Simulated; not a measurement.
# Sr2Au2Ge2, r2SCAN: a self-consistent calculation at fixed positions

Program: an electronic-structure code (development build), plane waves with its own PAW datasets. The cell is a known structure type with other elements put in, at an estimated volume. It was generated, and needn't be a real material.

## Input

Lengths are in Å, energies in eV and positions fractional. Keys for the starting density, mixing and convergence are left out.

```yaml
crystal:
  lattice:
    - [-2.300616, 3.685685, 3.940698]
    - [4.601231, 0.0, 0.0]
    - [2.300616, 3.685685, -3.940698]
  atoms:
    - { symbol: Sr, position: [0.2064, 0.7064, 0.7936] }
    - { symbol: Sr, position: [0.62735, 0.62735, 0.37265] }
    - { symbol: Au, position: [0.21675, 0.00243, 0.21189] }
    - { symbol: Au, position: [0.78811, 0.00243, 0.78325] }
    - { symbol: Ge, position: [0.64588, 0.33353, 0.97882] }
    - { symbol: Ge, position: [0.02118, 0.33353, 0.35412] }
kpoints:
  mp_grid: { grid: [4, 5, 4], shift: [0.5, 0.5, 0.5] }
magnetization:
  spin_polarized: false
scf:
  occupations: { method: fermi_dirac }
  lower_state_search: "off"
hamiltonian:
  pseudopotentials: { kind: paw }
  xc: r2scan
basis:
  ecutwfc: 500
```

## Result

- Free energy: -42047.5529 eV per cell, -7007.9255 eV per atom (its zero depends on the PAW datasets)
- Energy extrapolated to zero smearing: -42047.5276 eV per cell
- Valence electrons: 86
- k-points at the start of the run: 26
- Spin: not polarised

Electrons near each atom are the smooth valence density's integral over a sphere (radii in Å: Sr 1.40, Au 1.40, Ge 1.40). The spheres may overlap, only waves up to 11 Å⁻¹ are summed, and the values aren't ionic charges.

| Atom | Electrons |
|---|---|
| Sr 1 | 8.06 |
| Sr 2 | 8.15 |
| Au 3 | 17.96 |
| Au 4 | 17.96 |
| Ge 5 | 12.99 |
| Ge 6 | 12.99 |

Long-wave Fourier components of the smooth valence density, as its integral over the cell times exp(-iG·r), in electrons:

| h k l | d, Å | Re | Im |
|---|---|---|---|
| 0 0 1 | 5.384 | 8.74 | -6.23 |
| 1 0 0 | 5.384 | 8.74 | 6.23 |
| 0 1 0 | 3.974 | 11.6 | -9.41 |
| 1 -1 -1 | 3.974 | 11.6 | -9.42 |
| 1 0 -1 | 3.941 | 12.1 | 9.08 |
| 0 1 1 | 3.903 | -2.17 | 0.00 |
| 1 -1 0 | 3.903 | -2.17 | 0.00 |
| 1 0 1 | 3.686 | -28.7 | 0.00 |
| 0 1 -1 | 2.773 | 11.8 | -8.25 |
| 1 1 0 | 2.773 | 11.8 | -8.25 |
| 1 -1 -2 | 2.773 | 11.8 | -8.25 |
| 2 -1 -1 | 2.773 | 11.8 | -8.25 |
| 0 1 2 | 2.702 | -16.5 | -18.2 |
| 1 1 1 | 2.702 | -16.5 | 18.2 |

This state isn't known to be the ground state.
